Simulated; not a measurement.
# NaCl, r2SCAN: a self-consistent calculation at fixed positions

Program: an electronic-structure code (development build), plane waves with its own PAW datasets. The cell is strained, with displaced atoms. It was generated, and needn't be a real material.

## Input

Lengths are in Å, energies in eV and positions fractional. Keys for the starting density, mixing and convergence are left out.

```yaml
crystal:
  lattice:
    - [-0.00255, 2.770437, 2.774798]
    - [2.774472, -0.004912, 2.777159]
    - [2.771761, 2.770086, -0.0022]
  atoms:
    - { symbol: Na, position: [0.019296, 0.064904, 0.9966] }
    - { symbol: Cl, position: [0.481374, 0.531825, 0.49311] }
kpoints:
  mp_grid: { grid: [6, 6, 6], shift: [0.5, 0.0, 0.5] }
magnetization:
  spin_polarized: false
scf:
  occupations: { method: fermi_dirac, width: 0.0158 }
  lower_state_search: "off"
hamiltonian:
  pseudopotentials: { kind: paw }
  xc: r2scan
basis:
  ecutwfc: 500
```

## Result

- Free energy: -2576.2670 eV per cell, -1288.1335 eV per atom (its zero depends on the PAW datasets)
- Energy extrapolated to zero smearing: -2576.2670 eV per cell
- Valence electrons: 16
- k-points at the start of the run: 108
- Spin: not polarised

Electrons near each atom are the smooth valence density's integral over a sphere (radii in Å: Na 1.40, Cl 1.28). The spheres may overlap, only waves up to 11 Å⁻¹ are summed, and the values aren't ionic charges.

| Atom | Electrons |
|---|---|
| Na 1 | 8.31 |
| Cl 2 | 6.28 |

Long-wave Fourier components of the smooth valence density, as its integral over the cell times exp(-iG·r), in electrons:

| h k l | d, Å | Re | Im |
|---|---|---|---|
| 0 1 0 | 3.208 | 2.44 | -1.94 |
| 1 0 0 | 3.204 | 2.91 | -1.29 |
| 0 0 1 | 3.204 | 2.93 | -0.02 |
| 1 1 1 | 3.200 | 2.07 | -3.19 |
| 1 1 0 | 2.777 | 8.71 | -3.51 |
| 0 1 1 | 2.774 | 9.08 | -2.92 |
| 1 0 1 | 2.773 | 9.51 | -0.14 |
| 0 1 -1 | 1.964 | 6.02 | -2.50 |
| 1 -1 0 | 1.963 | 6.26 | 1.88 |
| 1 2 1 | 1.963 | 4.44 | -4.47 |
| 1 0 -1 | 1.963 | 6.47 | -0.65 |
| 2 1 1 | 1.960 | 5.51 | -2.99 |
| 1 1 2 | 1.959 | 5.91 | -2.45 |
| 1 2 0 | 1.675 | 2.17 | -3.52 |

This state isn't known to be the ground state.
